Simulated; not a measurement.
# F6TlCs3, PBEsol: a self-consistent calculation at fixed positions

Program: an electronic-structure code (development build), plane waves with its own PAW datasets. The cell is strained, with displaced atoms. It was generated, and needn't be a real material.

## Input

Lengths are in Å, energies in eV and positions fractional. Keys for the starting density, mixing and convergence are left out.

```yaml
crystal:
  lattice:
    - [0.127779, 6.675182, 0.08213]
    - [6.608447, 0.127779, 0.054055]
    - [3.329741, 3.343179, -4.702225]
  atoms:
    - { symbol: F, position: [0.999468, 0.287133, 0.999747] }
    - { symbol: F, position: [0.285647, 0.993535, 0.007359] }
    - { symbol: F, position: [0.002602, 0.701919, 0.006648] }
    - { symbol: F, position: [0.711625, 0.994809, 0.998623] }
    - { symbol: Tl, position: [0.999563, 0.007118, 0.99735] }
    - { symbol: F, position: [0.210634, 0.214808, 0.583988] }
    - { symbol: F, position: [0.789364, 0.795697, 0.414091] }
    - { symbol: Cs, position: [0.494947, 0.499632, 0.004314] }
    - { symbol: Cs, position: [0.74429, 0.245555, 0.509659] }
    - { symbol: Cs, position: [0.246801, 0.745958, 0.501967] }
kpoints:
  mp_grid: { grid: [3, 4, 4], shift: [0.0, 0.0, 0.5] }
magnetization:
  spin_polarized: false
scf:
  occupations: { method: fermi_dirac }
  lower_state_search: "off"
hamiltonian:
  pseudopotentials: { kind: paw }
  xc: pbesol
basis:
  ecutwfc: 420
```

## Result

- Free energy: -32859.5160 eV per cell, -3285.9516 eV per atom (its zero depends on the PAW datasets)
- Energy extrapolated to zero smearing: -32859.5160 eV per cell
- Valence electrons: 82
- k-points at the start of the run: 24
- Spin: not polarised

Electrons near each atom are the smooth valence density's integral over a sphere (radii in Å: F 0.96, Tl 1.40, Cs 1.40). The spheres may overlap, only waves up to 11 Å⁻¹ are summed, and the values aren't ionic charges.

| Atom | Electrons |
|---|---|
| F 1 | 6.81 |
| F 2 | 6.77 |
| F 3 | 6.75 |
| F 4 | 6.78 |
| Tl 5 | 12.56 |
| F 6 | 6.75 |
| F 7 | 6.74 |
| Cs 8 | 6.69 |
| Cs 9 | 6.72 |
| Cs 10 | 6.72 |

Long-wave Fourier components of the smooth valence density, as its integral over the cell times exp(-iG·r), in electrons:

| h k l | d, Å | Re | Im |
|---|---|---|---|
| 1 0 0 | 5.529 | 17.5 | -0.28 |
| 0 1 0 | 5.470 | 17.3 | -0.17 |
| 1 0 1 | 5.405 | 17.5 | -0.14 |
| 0 1 1 | 5.391 | 18.1 | -0.02 |
| 1 1 1 | 4.785 | 10.6 | -0.85 |
| 0 0 1 | 4.769 | 18.8 | -0.16 |
| 1 -1 0 | 4.606 | 10.3 | 1.23 |
| 1 1 0 | 3.427 | 3.11 | 0.37 |
| 2 0 1 | 3.335 | 31.7 | 0.15 |
| 1 1 2 | 3.331 | 2.87 | -0.04 |
| 1 -1 -1 | 3.323 | 2.96 | 0.50 |
| 1 -1 1 | 3.303 | 1.84 | 0.18 |
| 0 2 1 | 3.302 | 31.5 | -1.06 |
| 2 1 1 | 2.907 | -5.89 | -0.66 |

This state isn't known to be the ground state.
